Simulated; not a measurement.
# S4Al2Cu2Lu2As2O8, PBE: a self-consistent calculation at fixed positions

Program: an electronic-structure code (development build), plane waves with its own PAW datasets. The cell is a stack of two films. It was generated, and needn't be a real material.

## Input

Lengths are in Å, energies in eV and positions fractional. Keys for the starting density, mixing and convergence are left out.

```yaml
crystal:
  lattice:
    - [6.219529, -0.098551, -0.086464]
    - [-2.046796, 5.458567, -0.078982]
    - [-0.146003, -0.210998, 10.52463]
  atoms:
    - { symbol: S, position: [0.274967, 0.378438, 0.084447] }
    - { symbol: S, position: [0.082159, 0.278761, 0.40431] }
    - { symbol: S, position: [0.464514, 0.944742, 0.326719] }
    - { symbol: S, position: [0.870996, 0.657572, 0.205059] }
    - { symbol: Al, position: [0.159149, 0.522577, 0.261655] }
    - { symbol: Al, position: [0.76976, 0.853933, 0.365558] }
    - { symbol: Cu, position: [0.957363, 0.947354, 0.03151] }
    - { symbol: Cu, position: [0.578388, 0.253027, 0.140041] }
    - { symbol: Lu, position: [0.866789, 0.645513, 0.656113] }
    - { symbol: Lu, position: [0.479719, 0.048975, 0.78766] }
    - { symbol: As, position: [0.263835, 0.264983, 0.543093] }
    - { symbol: As, position: [0.079007, 0.430593, 0.878131] }
    - { symbol: O, position: [0.051163, 0.472309, 0.54349] }
    - { symbol: O, position: [0.821627, 0.315923, 0.797958] }
    - { symbol: O, position: [0.695197, 0.780822, 0.831981] }
    - { symbol: O, position: [0.192053, 0.677601, 0.797586] }
    - { symbol: O, position: [0.251453, 0.240315, 0.893833] }
    - { symbol: O, position: [0.145802, 0.995973, 0.632133] }
    - { symbol: O, position: [0.606995, 0.910457, 0.592414] }
    - { symbol: O, position: [0.510394, 0.363748, 0.618121] }
kpoints:
  mp_grid: { grid: [3, 4, 2], shift: [0.0, 0.5, 0.5] }
magnetization:
  spin_polarized: false
scf:
  occupations: { method: fermi_dirac }
  lower_state_search: "off"
hamiltonian:
  pseudopotentials: { kind: paw }
  xc: pbe
basis:
  ecutwfc: 420
```

## Result

- Free energy: -61644.7434 eV per cell, -3082.2372 eV per atom (its zero depends on the PAW datasets)
- Energy extrapolated to zero smearing: -61644.6171 eV per cell
- Valence electrons: 196
- k-points at the start of the run: 12
- Spin: not polarised

Electrons near each atom are the smooth valence density's integral over a sphere (radii in Å: S 1.32, Al 1.40, Cu 1.40, Lu 1.40, As 1.40, O 0.95). The spheres may overlap, only waves up to 11 Å⁻¹ are summed, and the values aren't ionic charges.

| Atom | Electrons |
|---|---|
| S 1 | 5.39 |
| S 2 | 6.30 |
| S 3 | 5.30 |
| S 4 | 5.45 |
| Al 5 | 2.59 |
| Al 6 | 2.14 |
| Cu 7 | 18.04 |
| Cu 8 | 18.24 |
| Lu 9 | 22.94 |
| Lu 10 | 22.81 |
| As 11 | 16.05 |
| As 12 | 16.01 |
| O 13 | 5.66 |
| O 14 | 5.84 |
| O 15 | 5.44 |
| O 16 | 5.87 |
| O 17 | 5.68 |
| O 18 | 5.72 |
| O 19 | 5.39 |
| O 20 | 5.86 |

Long-wave Fourier components of the smooth valence density, as its integral over the cell times exp(-iG·r), in electrons:

| h k l | d, Å | Re | Im |
|---|---|---|---|
| 0 0 1 | 10.515 | 8.18 | 51.5 |
| 1 0 0 | 5.785 | 9.01 | 0.11 |
| 0 1 0 | 5.422 | 5.65 | -21.8 |
| 0 0 2 | 5.258 | -11.8 | -26.7 |
| 1 0 -1 | 5.157 | -0.64 | 0.53 |
| 1 0 1 | 4.985 | 5.41 | 11.4 |
| 1 -1 0 | 4.968 | -0.08 | -28.4 |
| 0 1 -1 | 4.900 | 25.4 | -6.67 |
| 0 1 1 | 4.742 | 3.73 | -9.05 |
| 1 -1 1 | 4.496 | 4.68 | -11.1 |
| 1 -1 -1 | 4.488 | -11.3 | 17.7 |
| 1 0 -2 | 3.971 | 6.21 | -18.3 |
| 0 1 -2 | 3.853 | -2.56 | -18.1 |
| 1 0 2 | 3.815 | 50.0 | -16.5 |

This state isn't known to be the ground state.
